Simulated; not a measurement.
# Cs2FeF5SeNa, PBE: a self-consistent calculation at fixed positions

Program: an electronic-structure code (development build), plane waves with its own PAW datasets. The cell is a crystal's, with a point defect. It was generated, and needn't be a real material.

## Input

Lengths are in Å, energies in eV and positions fractional. Keys for the starting density, mixing and convergence are left out.

```yaml
crystal:
  lattice:
    - [-0.002024, 4.392738, 4.407862]
    - [4.402621, -0.001924, 4.407762]
    - [4.407796, 4.397813, -0.007099]
  atoms:
    - { symbol: Cs, position: [0.248157, 0.242327, 0.250654] }
    - { symbol: Cs, position: [0.738842, 0.750866, 0.771887] }
    - { symbol: Fe, position: [0.993691, 0.008197, 0.995447] }
    - { symbol: F, position: [0.777354, 0.230172, 0.231514] }
    - { symbol: Se, position: [0.217895, 0.776028, 0.220536] }
    - { symbol: F, position: [0.217396, 0.784679, 0.782214] }
    - { symbol: F, position: [0.76453, 0.229912, 0.781725] }
    - { symbol: F, position: [0.21222, 0.223668, 0.796658] }
    - { symbol: F, position: [0.780849, 0.7665, 0.23225] }
    - { symbol: Na, position: [0.496641, 0.499841, 0.507549] }
kpoints:
  mp_grid: { grid: [4, 4, 4], shift: [0.5, 0.5, 0.5] }
magnetization:
  spin_polarized: false
scf:
  occupations: { method: fermi_dirac }
  lower_state_search: "off"
hamiltonian:
  pseudopotentials: { kind: paw }
  xc: pbe
basis:
  ecutwfc: 420
```

## Result

- Free energy: -26824.3558 eV per cell, -2682.4356 eV per atom (its zero depends on the PAW datasets)
- Energy extrapolated to zero smearing: -26824.2667 eV per cell
- Valence electrons: 94
- k-points at the start of the run: 32
- Spin: not polarised

Electrons near each atom are the smooth valence density's integral over a sphere (radii in Å: Cs 1.40, Fe 1.40, F 0.96, Se 1.40, Na 1.40). The spheres may overlap, only waves up to 11 Å⁻¹ are summed, and the values aren't ionic charges.

| Atom | Electrons |
|---|---|
| Cs 1 | 6.73 |
| Cs 2 | 6.73 |
| Fe 3 | 16.69 |
| F 4 | 6.68 |
| Se 5 | 15.47 |
| F 6 | 6.69 |
| F 7 | 6.70 |
| F 8 | 6.70 |
| F 9 | 6.68 |
| Na 10 | 8.38 |

Long-wave Fourier components of the smooth valence density, as its integral over the cell times exp(-iG·r), in electrons:

| h k l | d, Å | Re | Im |
|---|---|---|---|
| 0 0 1 | 5.093 | 15.3 | -6.84 |
| 1 0 0 | 5.085 | 14.3 | -6.53 |
| 0 1 0 | 5.085 | 13.4 | 6.41 |
| 1 1 1 | 5.082 | 13.2 | -6.82 |
| 1 1 0 | 4.411 | 30.7 | -0.93 |
| 0 1 1 | 4.406 | 30.6 | 0.00 |
| 1 0 1 | 4.396 | 17.3 | -3.38 |
| 1 0 -1 | 3.120 | 20.7 | 0.30 |
| 0 1 -1 | 3.116 | 9.48 | 0.77 |
| 1 2 1 | 3.115 | 20.1 | 1.32 |
| 1 1 2 | 3.113 | 9.51 | -3.18 |
| 2 1 1 | 3.111 | 9.70 | -2.91 |
| 1 -1 0 | 3.111 | 9.37 | -2.33 |
| 1 1 -1 | 2.662 | 3.07 | 3.32 |

This state isn't known to be the ground state.
